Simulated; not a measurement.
# LaO6Ba2Ru, r2SCAN: a self-consistent calculation at fixed positions

Program: an electronic-structure code (development build), plane waves with its own PAW datasets. The cell is strained, with displaced atoms. It was generated, and needn't be a real material.

## Input

Lengths are in Å, energies in eV and positions fractional. Keys for the starting density, mixing and convergence are left out.

```yaml
crystal:
  lattice:
    - [3.064215, 3.218532, 4.536747]
    - [2.955313, -2.844539, 4.364653]
    - [6.233026, 0.111645, -0.115172]
  atoms:
    - { symbol: La, position: [0.498065, 0.502792, 0.008083] }
    - { symbol: O, position: [0.218063, 0.731102, 0.299818] }
    - { symbol: O, position: [0.79038, 0.257702, 0.696961] }
    - { symbol: O, position: [0.804637, 0.257901, 0.229633] }
    - { symbol: O, position: [0.214363, 0.751445, 0.758827] }
    - { symbol: Ba, position: [0.755292, 0.746269, 0.256212] }
    - { symbol: Ba, position: [0.252145, 0.262195, 0.73854] }
    - { symbol: Ru, position: [0.991756, 0.015475, 0.485172] }
    - { symbol: O, position: [0.224213, 0.201245, 0.277102] }
    - { symbol: O, position: [0.752282, 0.803994, 0.715855] }
kpoints:
  mp_grid: { grid: [4, 4, 4], shift: [0.5, 0.5, 0.5] }
magnetization:
  spin_polarized: false
scf:
  occupations: { method: fermi_dirac }
  lower_state_search: "off"
hamiltonian:
  pseudopotentials: { kind: paw }
  xc: r2scan
basis:
  ecutwfc: 500
```

## Result

- Free energy: -27504.8629 eV per cell, -2750.4863 eV per atom (its zero depends on the PAW datasets)
- Energy extrapolated to zero smearing: -27504.7218 eV per cell
- Valence electrons: 83
- k-points at the start of the run: 32
- Spin: not polarised

Electrons near each atom are the smooth valence density's integral over a sphere (radii in Å: La 1.40, O 0.95, Ba 1.40, Ru 1.40). The spheres may overlap, only waves up to 11 Å⁻¹ are summed, and the values aren't ionic charges.

| Atom | Electrons |
|---|---|
| La 1 | 8.33 |
| O 2 | 5.68 |
| O 3 | 5.66 |
| O 4 | 5.67 |
| O 5 | 5.60 |
| Ba 6 | 7.30 |
| Ba 7 | 7.30 |
| Ru 8 | 15.55 |
| O 9 | 5.66 |
| O 10 | 5.62 |

Long-wave Fourier components of the smooth valence density, as the integral over the cell of the density times exp(-iG·r), in electrons:

| h k l | d, Å | Re | Im |
|---|---|---|---|
| 0 0 1 | 5.228 | -10.9 | -1.55 |
| 1 0 0 | 5.164 | 12.3 | 0.35 |
| 1 1 1 | 5.018 | -10.2 | -1.09 |
| 0 1 0 | 4.891 | 7.18 | -1.07 |
| 1 1 0 | 4.500 | 18.0 | -1.39 |
| 1 0 1 | 4.424 | -17.9 | -2.69 |
| 0 1 1 | 4.260 | -18.1 | 0.71 |
| 1 0 -1 | 3.209 | -13.6 | 1.45 |
| 2 1 1 | 3.173 | -13.7 | 0.16 |
| 0 1 -1 | 3.136 | -12.4 | 0.85 |
| 1 1 2 | 3.113 | 12.3 | 1.63 |
| 1 -1 0 | 3.026 | 11.3 | 3.19 |
| 1 2 1 | 2.989 | -12.1 | 2.87 |
| 2 1 0 | 2.753 | 10.3 | -1.30 |

This state isn't known to be the ground state.
